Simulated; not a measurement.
# BeCu, a composed functional: a self-consistent calculation at fixed positions

Program: an electronic-structure code (development build), plane waves with its own PAW datasets. The cell is strained, with displaced atoms. It was generated, and needn't be a real material.

## Input

Lengths are in Å, energies in eV and positions fractional. Keys for the starting density, mixing and convergence are left out.

```yaml
crystal:
  lattice:
    - [2.676592, -0.048171, -0.043609]
    - [-0.048171, 2.615195, 0.030001]
    - [-0.043609, 0.030001, 2.612845]
  atoms:
    - { symbol: Be, position: [0.9975, 0.081791, 0.007615] }
    - { symbol: Cu, position: [0.495302, 0.472025, 0.493977], spin: 1.0 }
kpoints:
  mp_grid: { grid: [4, 4, 4], shift: [0, 0, 0] }
magnetization:
  spin_polarized: true
scf:
  occupations: { method: fermi_dirac }
hamiltonian:
  pseudopotentials: { kind: paw }
  xc: { preset: r2scan0, exx: 0.362 }
basis:
  ecutwfc: 500
```

## Result

The hybrid ran on the mesh above. Its free energy and density were then corrected to a 7×7×7 mesh, by adding the change that an r2SCAN run showed between the two meshes.

- Free energy: -6721.3598 eV per cell, -3360.6799 eV per atom (its zero depends on the PAW datasets)
- Valence electrons: 21
- k-points at the start of the run: 36
- Spin: collinear, with every site's spin moment under 0.01 μB

Electrons near each atom are the smooth valence density's integral over a sphere (radii in Å: Be 1.31, Cu 1.40). The spheres may overlap, only waves up to 11 Å⁻¹ are summed, and the values aren't ionic charges.

| Atom | Electrons |
|---|---|
| Be 1 | 2.47 |
| Cu 2 | 19.28 |

Long-wave Fourier components of the smooth valence density, as the integral over the cell of the density times exp(-iG·r), in electrons:

| h k l | d, Å | Re | Im |
|---|---|---|---|
| 1 0 0 | 2.674 | -13.4 | -0.41 |
| 0 1 0 | 2.613 | -13.1 | -2.63 |
| 0 0 1 | 2.611 | -13.3 | -0.54 |
| 1 -1 0 | 1.903 | 10.8 | -1.59 |
| 1 0 -1 | 1.899 | 10.9 | -0.09 |
| 0 1 1 | 1.868 | 10.5 | 2.29 |
| 1 0 1 | 1.839 | 10.6 | 0.71 |
| 1 1 0 | 1.837 | 10.4 | 2.17 |
| 0 1 -1 | 1.827 | 10.4 | 1.46 |
| 1 -1 -1 | 1.568 | -8.99 | 1.64 |
| 1 -1 1 | 1.510 | -8.72 | 0.91 |
| 1 1 -1 | 1.507 | -8.63 | -1.43 |
| 1 1 1 | 1.498 | -8.44 | -2.04 |
| 2 0 0 | 1.337 | 7.36 | 0.44 |

This state isn't known to be the ground state.
